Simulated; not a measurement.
# SeF5, r2SCAN: a self-consistent calculation at fixed positions

Program: an electronic-structure code (development build), plane waves with its own PAW datasets. The system is an isolated atom, molecule or cluster in a periodic box.

## Input

Lengths are in Å, energies in eV and positions fractional. Keys for the starting density, mixing and convergence are left out.

```yaml
crystal:
  lattice:
    - [13.922363, 0.0, 0.0]
    - [0.0, 13.898099, 0.0]
    - [0.0, 0.0, 13.801462]
  atoms:
    - { symbol: Se, position: [0.510039663, 0.480711001, 0.501069183] }
    - { symbol: F, position: [0.582668893, 0.438130303, 0.579013081] }
    - { symbol: F, position: [0.554521051, 0.5819403, 0.44027406] }
    - { symbol: F, position: [0.417331107, 0.450489921, 0.468348256] }
    - { symbol: F, position: [0.464690111, 0.559864747, 0.571935025] }
    - { symbol: F, position: [0.568449077, 0.4180597, 0.420986919] }
kpoints:
  mp_grid: { grid: [1, 1, 1], shift: [0.0, 0.0, 0.0] }
magnetization:
  spin_polarized: true
scf:
  occupations: { method: fermi_dirac, width: 0.0183 }
hamiltonian:
  pseudopotentials: { kind: paw }
  xc: r2scan
basis:
  ecutwfc: 500
```

## Result

- Free energy: -9516.5272 eV per cell, -1586.0879 eV per atom (its zero depends on the PAW datasets)
- Energy extrapolated to zero smearing: -9516.5272 eV per cell
- Valence electrons: 51
- k-points at the start of the run: 1
- Spin: collinear
- Total spin moment of the cell: about 1.0 μB

Electrons near each atom are the smooth valence density's integral over a sphere (radii in Å: Se 1.40, F 0.96). The spheres may overlap, only waves up to 11 Å⁻¹ are summed, and the values aren't ionic charges. The spin moments are the program's own, from other spheres that don't overlap.

| Atom | Electrons | Spin moment, μB |
|---|---|---|
| Se 1 | 21.19 | 0.09 |
| F 2 | 6.91 | 0.16 |
| F 3 | 6.77 | 0.08 |
| F 4 | 7.19 | 0.09 |
| F 5 | 6.93 | 0.09 |
| F 6 | 6.90 | 0.09 |

Long-wave Fourier components of the smooth valence density, as its integral over the cell times exp(-iG·r), in electrons:

| h k l | d, Å | Re | Im |
|---|---|---|---|
| 1 0 0 | 13.922 | -47.1 | 4.80 |
| 0 1 0 | 13.898 | -46.9 | -4.00 |
| 0 0 1 | 13.802 | -47.1 | -0.80 |
| 1 1 0 | 9.836 | 44.5 | -0.79 |
| 1 -1 0 | 9.836 | 42.1 | -7.29 |
| 1 0 1 | 9.802 | 44.2 | -3.34 |
| 1 0 -1 | 9.802 | 42.9 | -4.67 |
| 0 1 1 | 9.793 | 42.7 | 4.06 |
| 0 1 -1 | 9.793 | 44.0 | 3.23 |
| 1 1 1 | 8.010 | -40.9 | 0.86 |
| 1 1 -1 | 8.010 | -41.3 | -0.12 |
| 1 -1 1 | 8.010 | -40.3 | 5.20 |
| 1 -1 -1 | 8.010 | -38.2 | 7.47 |
| 2 0 0 | 6.961 | 36.6 | -8.43 |

This state isn't known to be the ground state.
